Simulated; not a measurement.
# Al4Sr, PBEsol: a self-consistent calculation at fixed positions

Program: an electronic-structure code (development build), plane waves with its own PAW datasets. The cell matches entry 3000260 of the Crystallography Open Database, at 0.989 times its volume per atom.

## Input

Lengths are in Å, energies in eV and positions fractional. Keys for the starting density, mixing and convergence are left out.

```yaml
crystal:
  lattice:
    - [0.0, 4.426078, 0.0]
    - [4.426078, 0.0, 0.0]
    - [2.213039, 2.213039, -5.521438]
  atoms:
    - { symbol: Al, position: [0.75, 0.25, 0.5] }
    - { symbol: Al, position: [0.25, 0.75, 0.5] }
    - { symbol: Al, position: [0.39572, 0.39572, 0.20856] }
    - { symbol: Al, position: [0.60428, 0.60428, 0.79144] }
    - { symbol: Sr, position: [0.0, 0.0, 0.0] }
kpoints:
  mp_grid: { grid: [5, 5, 3], shift: [0.0, 0.0, 0.0] }
magnetization:
  spin_polarized: false
scf:
  occupations: { method: cold, width: 0.0677 }
  lower_state_search: "off"
hamiltonian:
  pseudopotentials: { kind: paw }
  xc: pbesol
basis:
  ecutwfc: 420
```

## Result

- Free energy: -5591.2137 eV per cell, -1118.2427 eV per atom (its zero depends on the PAW datasets)
- Energy extrapolated to zero smearing: -5591.2135 eV per cell
- Valence electrons: 22
- k-points at the start of the run: 24
- Spin: not polarised

Electrons near each atom are the smooth valence density's integral over a sphere (radii in Å: Al 1.40, Sr 1.40). The spheres may overlap, only waves up to 11 Å⁻¹ are summed, and the values aren't ionic charges.

| Atom | Electrons |
|---|---|
| Al 1 | 2.00 |
| Al 2 | 2.00 |
| Al 3 | 2.25 |
| Al 4 | 2.25 |
| Sr 5 | 8.09 |

Long-wave Fourier components of the smooth valence density, as its integral over the cell times exp(-iG·r), in electrons:

| h k l | d, Å | Re | Im |
|---|---|---|---|
| 0 0 1 | 5.521 | 4.83 | 0.00 |
| 0 1 0 | 4.108 | 4.21 | 0.00 |
| 0 1 1 | 4.108 | 4.22 | 0.00 |
| 1 0 0 | 4.108 | 4.21 | 0.00 |
| 1 0 1 | 4.108 | 4.22 | 0.00 |
| 1 1 1 | 3.130 | 4.83 | 0.00 |
| 1 -1 0 | 3.130 | 4.83 | 0.00 |
| 0 1 2 | 2.830 | 4.59 | 0.00 |
| 0 1 -1 | 2.830 | 4.59 | 0.00 |
| 1 0 2 | 2.830 | 4.59 | 0.00 |
| 1 0 -1 | 2.830 | 4.59 | 0.00 |
| 0 0 2 | 2.761 | 4.15 | 0.00 |
| 1 1 0 | 2.723 | 4.78 | 0.00 |
| 1 1 2 | 2.723 | 4.78 | 0.00 |

This state isn't known to be the ground state.
